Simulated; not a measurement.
# NaLi5Sn4, r2SCAN: a self-consistent calculation at fixed positions

Program: an electronic-structure code (development build), plane waves with its own PAW datasets. The cell matches entry 7221391 of the Crystallography Open Database, at 0.995 times its volume per atom.

## Input

Lengths are in Å, energies in eV and positions fractional. Keys for the starting density, mixing and convergence are left out.

```yaml
crystal:
  lattice:
    - [4.701927, 0.0, 0.0]
    - [-2.350964, 4.071989, 0.0]
    - [-2.350964, 1.35733, 10.555208]
  atoms:
    - { symbol: Na, position: [0.499, 0.501, 0.497] }
    - { symbol: Li, position: [0.591, 0.409, 0.773] }
    - { symbol: Li, position: [0.939, 0.061, 0.817] }
    - { symbol: Sn, position: [0.7673, 0.2327, 0.3019] }
    - { symbol: Sn, position: [0.6785, 0.3215, 0.0355] }
    - { symbol: Li, position: [0.855, 0.145, 0.565] }
    - { symbol: Sn, position: [0.2213, 0.7787, 0.6639] }
    - { symbol: Li, position: [0.06, 0.94, 0.18] }
    - { symbol: Sn, position: [0.3137, 0.6863, 0.9411] }
    - { symbol: Li, position: [0.138, 0.862, 0.414] }
kpoints:
  mp_grid: { grid: [5, 5, 2], shift: [0.0, 0.0, 0.0] }
magnetization:
  spin_polarized: false
scf:
  occupations: { method: fermi_dirac }
  lower_state_search: "off"
hamiltonian:
  pseudopotentials: { kind: paw }
  xc: r2scan
basis:
  ecutwfc: 500
```

## Result

- Free energy: -26671.1613 eV per cell, -2667.1161 eV per atom (its zero depends on the PAW datasets)
- Energy extrapolated to zero smearing: -26671.1269 eV per cell
- Valence electrons: 80
- k-points at the start of the run: 18
- Spin: not polarised

Electrons near each atom are the smooth valence density's integral over a sphere (radii in Å: Na 1.40, Li 1.40, Sn 1.40). The spheres may overlap, only waves up to 11 Å⁻¹ are summed, and the values aren't ionic charges.

| Atom | Electrons |
|---|---|
| Na 1 | 8.34 |
| Li 2 | 2.70 |
| Li 3 | 2.60 |
| Sn 4 | 12.28 |
| Sn 5 | 12.34 |
| Li 6 | 2.74 |
| Sn 7 | 12.38 |
| Li 8 | 2.55 |
| Sn 9 | 12.31 |
| Li 10 | 2.77 |

Long-wave Fourier components of the smooth valence density, as the integral over the cell of the density times exp(-iG·r), in electrons:

| h k l | d, Å | Re | Im |
|---|---|---|---|
| 0 0 1 | 10.555 | 3.23 | 2.96 |
| 0 0 2 | 5.278 | 9.32 | 0.88 |
| 0 1 0 | 4.039 | -7.90 | -1.03 |
| 1 0 0 | 4.039 | -7.90 | 1.03 |
| 1 -1 -1 | 4.039 | -7.90 | -1.03 |
| 1 0 -1 | 3.944 | -21.9 | 3.88 |
| 0 1 1 | 3.944 | -21.9 | -3.88 |
| 1 -1 0 | 3.944 | -21.9 | -3.88 |
| 0 1 -1 | 3.621 | 15.5 | -0.40 |
| 1 0 1 | 3.621 | 15.5 | 0.40 |
| 1 -1 -2 | 3.621 | 15.5 | -0.40 |
| 0 0 3 | 3.518 | 16.4 | 5.90 |
| 1 0 -2 | 3.425 | -10.8 | -0.42 |
| 0 1 2 | 3.425 | -10.8 | 0.42 |

This state isn't known to be the ground state.
